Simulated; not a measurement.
# Pt4Cu2Se6, r2SCAN +U: a self-consistent calculation at fixed positions

Program: an electronic-structure code (development build), plane waves with its own PAW datasets. The cell is a known structure type with other elements put in, at an estimated volume. It was generated, and needn't be a real material.

## Input

Lengths are in Å, energies in eV and positions fractional. Keys for the starting density, mixing and convergence are left out.

```yaml
crystal:
  lattice:
    - [7.084825, 0.0, 0.0]
    - [0.0, 7.084825, 0.0]
    - [0.0, 0.0, 5.106046]
  atoms:
    - { symbol: Pt, position: [0.0, 0.0, 0.0] }
    - { symbol: Pt, position: [0.5, 0.0, 0.0] }
    - { symbol: Pt, position: [0.0, 0.5, 0.0] }
    - { symbol: Pt, position: [0.5, 0.5, 0.0] }
    - { symbol: Cu, position: [0.33333, 0.66667, 0.3507] }
    - { symbol: Cu, position: [0.66667, 0.33333, 0.6493] }
    - { symbol: Se, position: [0.8196, 0.1804, 0.2492] }
    - { symbol: Se, position: [0.8196, 0.6392, 0.2492] }
    - { symbol: Se, position: [0.3608, 0.1804, 0.2492] }
    - { symbol: Se, position: [0.1804, 0.8196, 0.7508] }
    - { symbol: Se, position: [0.6392, 0.8196, 0.7508] }
    - { symbol: Se, position: [0.1804, 0.3608, 0.7508] }
kpoints:
  mp_grid: { grid: [3, 3, 4], shift: [0.0, 0.0, 0.5] }
magnetization:
  spin_polarized: false
scf:
  occupations: { method: fermi_dirac, width: 0.0611 }
  lower_state_search: "off"
hamiltonian:
  pseudopotentials: { kind: paw }
  xc: r2scan
  hubbard:
    projectors: all-electron-ortho-atomic
    sites: [{ species: Pt, l: d, u_eff: 2.8 }]
basis:
  ecutwfc: 500
```

## Result

- Free energy: -96264.3232 eV per cell, -8022.0269 eV per atom (its zero depends on the PAW datasets)
- Energy extrapolated to zero smearing: -96264.2896 eV per cell
- Valence electrons: 206
- k-points at the start of the run: 12
- Spin: not polarised

Electrons near each atom are the smooth valence density's integral over a sphere (radii in Å: Pt 1.40, Cu 1.40, Se 1.40). The spheres may overlap, only waves up to 11 Å⁻¹ are summed, and the values aren't ionic charges.

| Atom | Electrons |
|---|---|
| Pt 1 | 17.28 |
| Pt 2 | 17.75 |
| Pt 3 | 17.75 |
| Pt 4 | 16.88 |
| Cu 5 | 18.17 |
| Cu 6 | 18.17 |
| Se 7 | 15.16 |
| Se 8 | 15.47 |
| Se 9 | 15.47 |
| Se 10 | 15.16 |
| Se 11 | 15.47 |
| Se 12 | 15.47 |

Eigenvalues of the Hubbard occupation matrices (for one spin):

- Pt 1 5d: 0.77 0.90 0.93 0.96 0.98
- Pt 2 5d: 0.76 0.89 0.91 0.96 0.99
- Pt 3 5d: 0.76 0.89 0.91 0.96 0.99
- Pt 4 5d: 0.77 0.87 0.98 0.98 0.99

Long-wave Fourier components of the smooth valence density, as its integral over the cell times exp(-iG·r), in electrons:

| h k l | d, Å | Re | Im |
|---|---|---|---|
| 0 1 0 | 7.085 | -11.9 | 0.00 |
| 1 0 0 | 7.085 | -11.9 | 0.00 |
| 0 0 1 | 5.106 | 40.0 | 0.00 |
| 1 1 0 | 5.010 | 8.63 | 0.00 |
| 1 -1 0 | 5.010 | -11.3 | 0.00 |
| 0 1 1 | 4.142 | 5.69 | 0.00 |
| 0 1 -1 | 4.142 | 13.5 | 0.00 |
| 1 0 1 | 4.142 | 13.5 | 0.00 |
| 1 0 -1 | 4.142 | 5.69 | 0.00 |
| 1 1 1 | 3.576 | -18.5 | 0.00 |
| 1 1 -1 | 3.576 | -18.5 | 0.00 |
| 1 -1 1 | 3.576 | 5.93 | 0.00 |
| 1 -1 -1 | 3.576 | 12.3 | 0.00 |
| 0 2 0 | 3.542 | -0.50 | 0.00 |

This state isn't known to be the ground state.
